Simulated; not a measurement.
# In4Sr2As4, a composed functional: a self-consistent calculation at fixed positions

Program: an electronic-structure code (development build), plane waves with its own PAW datasets. The cell is a slab in vacuum. It was generated, and needn't be a real material.

## Input

Lengths are in Å, energies in eV and positions fractional. Keys for the starting density, mixing and convergence are left out.

```yaml
crystal:
  lattice:
    - [17.906565, 0.0, 0.0]
    - [0.027326, -4.169852, 0.0]
    - [0.0, 0.0, 12.29286]
  atoms:
    - { symbol: In, position: [0.174956, 0.753578, 0.236382] }
    - { symbol: In, position: [0.677423, 0.758862, 0.05945] }
    - { symbol: In, position: [0.325446, 0.776037, 0.241189] }
    - { symbol: In, position: [0.827018, 0.74489, 0.047208] }
    - { symbol: Sr, position: [0.998012, 0.252661, 0.150016] }
    - { symbol: Sr, position: [0.500588, 0.262448, 0.143472] }
    - { symbol: As, position: [0.608605, 0.772078, 0.25599] }
    - { symbol: As, position: [0.108962, 0.736136, 0.0505] }
    - { symbol: As, position: [0.891748, 0.76609, 0.249729] }
    - { symbol: As, position: [0.397727, 0.751174, 0.050023] }
kpoints:
  mp_grid: { grid: [1, 4, 1], shift: [0.0, 0.0, 0.0] }
magnetization:
  spin_polarized: false
scf:
  occupations: { method: fermi_dirac, width: 0.0523 }
  lower_state_search: "off"
hamiltonian:
  pseudopotentials: { kind: paw }
  xc: { exchange: r2scan, correlation: pbe }
basis:
  ecutwfc: 500
```

## Result

- Free energy: -49006.5561 eV per cell, -4900.6556 eV per atom (its zero depends on the PAW datasets)
- Energy extrapolated to zero smearing: -49006.5005 eV per cell
- Valence electrons: 132
- k-points at the start of the run: 3
- Spin: not polarised

Electrons near each atom are the smooth valence density's integral over a sphere (radii in Å: In 1.40, Sr 1.40, As 1.40). The spheres may overlap, only waves up to 11 Å⁻¹ are summed, and the values aren't ionic charges.

| Atom | Electrons |
|---|---|
| In 1 | 11.38 |
| In 2 | 11.34 |
| In 3 | 11.34 |
| In 4 | 11.33 |
| Sr 5 | 8.02 |
| Sr 6 | 8.03 |
| As 7 | 13.79 |
| As 8 | 13.87 |
| As 9 | 13.81 |
| As 10 | 13.87 |

Long-wave Fourier components of the smooth valence density, as the integral over the cell of the density times exp(-iG·r), in electrons:

| h k l | d, Å | Re | Im |
|---|---|---|---|
| 1 0 0 | 17.906 | -0.08 | 0.61 |
| 0 0 1 | 12.293 | 63.9 | -86.3 |
| 1 0 1 | 10.134 | -1.20 | 1.80 |
| 1 0 -1 | 10.134 | 1.94 | 1.44 |
| 2 0 0 | 8.953 | 2.00 | 0.32 |
| 2 0 1 | 7.237 | 1.99 | -2.39 |
| 2 0 -1 | 7.237 | 3.00 | 3.81 |
| 0 0 2 | 6.146 | -14.1 | -47.3 |
| 3 0 0 | 5.969 | -1.62 | -0.39 |
| 1 0 2 | 5.814 | -1.20 | 3.65 |
| 1 0 -2 | 5.814 | 0.75 | 4.36 |
| 3 0 1 | 5.369 | 15.7 | -26.5 |
| 3 0 -1 | 5.369 | -21.0 | -25.5 |
| 2 0 2 | 5.067 | -2.19 | -7.48 |

This state isn't known to be the ground state.
